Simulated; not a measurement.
# Ge3Pd3Mn3, PBE: a self-consistent calculation at fixed positions

Program: an electronic-structure code (development build), plane waves with its own PAW datasets. The cell matches entry 1535991 of the Crystallography Open Database, at 0.986 times its volume per atom.

## Input

Lengths are in Å, energies in eV and positions fractional. Keys for the starting density, mixing and convergence are left out.

```yaml
crystal:
  lattice:
    - [3.303614, 5.722025, 0.0]
    - [-3.303614, 5.722025, 0.0]
    - [0.0, 0.0, 3.559882]
  atoms:
    - { symbol: Ge, position: [0.3333, 0.3334, 0.0] }
    - { symbol: Ge, position: [0.6667, 0.6666, 0.0] }
    - { symbol: Ge, position: [0.0, 0.0, 0.5] }
    - { symbol: Pd, position: [0.2589, 0.7411, 0.0] }
    - { symbol: Pd, position: [0.7411, 1.0, 0.0] }
    - { symbol: Pd, position: [0.0, 0.2589, 0.0] }
    - { symbol: Mn, position: [0.5914, 0.4086, 0.5] }
    - { symbol: Mn, position: [0.4086, 0.0, 0.5] }
    - { symbol: Mn, position: [0.0, 0.5914, 0.5] }
kpoints:
  mp_grid: { grid: [3, 3, 5], shift: [0.0, 0.0, 0.0] }
magnetization:
  spin_polarized: false
scf:
  occupations: { method: fermi_dirac }
  lower_state_search: "off"
hamiltonian:
  pseudopotentials: { kind: paw }
  xc: pbe
basis:
  ecutwfc: 420
```

## Result

- Free energy: -45499.0473 eV per cell, -5055.4497 eV per atom (its zero depends on the PAW datasets)
- Energy extrapolated to zero smearing: -45498.7561 eV per cell
- Valence electrons: 141
- k-points at the start of the run: 12
- Spin: not polarised

Electrons near each atom are the smooth valence density's integral over a sphere (radii in Å: Ge 1.40, Pd 1.40, Mn 1.40). The spheres may overlap, only waves up to 11 Å⁻¹ are summed, and the values aren't ionic charges.

| Atom | Electrons |
|---|---|
| Ge 1 | 13.22 |
| Ge 2 | 13.22 |
| Ge 3 | 13.48 |
| Pd 4 | 17.56 |
| Pd 5 | 17.56 |
| Pd 6 | 17.56 |
| Mn 7 | 14.28 |
| Mn 8 | 14.28 |
| Mn 9 | 14.28 |

Long-wave Fourier components of the smooth valence density, as its integral over the cell times exp(-iG·r), in electrons:

| h k l | d, Å | Re | Im |
|---|---|---|---|
| 0 1 0 | 5.722 | 4.94 | 0.00 |
| 1 0 0 | 5.722 | 4.96 | 0.00 |
| 1 1 0 | 5.722 | 4.96 | 0.00 |
| 0 0 1 | 3.560 | 15.5 | 0.00 |
| 1 2 0 | 3.304 | 2.70 | 4.38 |
| 1 -1 0 | 3.304 | 2.70 | 4.38 |
| 2 1 0 | 3.304 | 2.70 | -4.38 |
| 0 1 1 | 3.023 | -1.92 | 0.00 |
| 0 1 -1 | 3.023 | -1.92 | 0.00 |
| 1 0 1 | 3.023 | -1.91 | 0.00 |
| 1 0 -1 | 3.023 | -1.91 | 0.00 |
| 1 1 1 | 3.023 | -1.91 | 0.00 |
| 1 1 -1 | 3.023 | -1.91 | 0.00 |
| 0 2 0 | 2.861 | 7.26 | 0.00 |

This state isn't known to be the ground state.
